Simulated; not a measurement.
# VF3K, HSE06: a self-consistent calculation at fixed positions

Program: an electronic-structure code (development build), plane waves with its own PAW datasets. The cell is strained, with displaced atoms. It was generated, and needn't be a real material.

## Input

Lengths are in Å, energies in eV and positions fractional. Keys for the starting density, mixing and convergence are left out.

```yaml
crystal:
  lattice:
    - [4.021981, -0.012433, 0.006519]
    - [-0.012433, 4.003988, 0.005933]
    - [0.006519, 0.005933, 4.037173]
  atoms:
    - { symbol: V, position: [0.510257, 0.509788, 0.462094], spin: 2.0 }
    - { symbol: F, position: [0.468021, 0.51041, 0.961863], spin: 0.0 }
    - { symbol: F, position: [0.971436, 0.545151, 0.495453], spin: 0.0 }
    - { symbol: F, position: [0.538126, 0.994391, 0.536573], spin: 0.0 }
    - { symbol: K, position: [0.042906, 0.992264, 0.015874], spin: 0.0 }
kpoints:
  mp_grid: { grid: [3, 3, 3], shift: [0, 0, 0] }
magnetization:
  spin_polarized: true
scf:
  occupations: { method: fermi_dirac }
hamiltonian:
  pseudopotentials: { kind: paw }
  xc: hse06
basis:
  ecutwfc: 420
```

## Result

The hybrid ran on the mesh above. Its free energy and density were then corrected to a 5×5×5 mesh, by adding the change that a PBE run showed between the two meshes.

- Free energy: -6880.3592 eV per cell, -1376.0718 eV per atom (its zero depends on the PAW datasets)
- Valence electrons: 43
- k-points at the start of the run: 14
- Spin: collinear
- Total spin moment of the cell: about 3.0 μB

Electrons near each atom are the smooth valence density's integral over a sphere (radii in Å: V 1.40, F 0.96, K 1.40). The spheres may overlap, only waves up to 11 Å⁻¹ are summed, and the values aren't ionic charges. The spin moments are the program's own, from other spheres that don't overlap.

| Atom | Electrons | Spin moment, μB |
|---|---|---|
| V 1 | 12.74 | 2.06 |
| F 2 | 6.81 | 0.03 |
| F 3 | 6.82 | 0.03 |
| F 4 | 6.80 | 0.03 |
| K 5 | 7.87 | 0.01 |

Long-wave Fourier components of the smooth valence density, as its integral over the cell times exp(-iG·r), in electrons:

| h k l | d, Å | Re | Im |
|---|---|---|---|
| 0 0 1 | 4.037 | -9.58 | -0.24 |
| 1 0 0 | 4.022 | -9.82 | 0.31 |
| 0 1 0 | 4.004 | -9.53 | 3.28 |
| 1 0 1 | 2.854 | 7.16 | -6.20 |
| 0 1 1 | 2.847 | 7.42 | -0.06 |
| 1 -1 0 | 2.846 | 7.88 | -1.06 |
| 1 0 -1 | 2.845 | 7.15 | -3.91 |
| 0 1 -1 | 2.839 | 7.27 | -3.15 |
| 1 1 0 | 2.829 | 7.41 | 0.32 |
| 1 -1 1 | 2.326 | 9.02 | -0.94 |
| 1 -1 -1 | 2.326 | 10.5 | 2.74 |
| 1 1 1 | 2.321 | 9.92 | -2.57 |
| 1 1 -1 | 2.312 | 11.2 | 1.04 |
| 0 0 2 | 2.019 | 19.5 | 2.46 |

This state isn't known to be the ground state. A hybrid can settle in a wrong state on a partly filled d or f shell, so these values are doubtful.
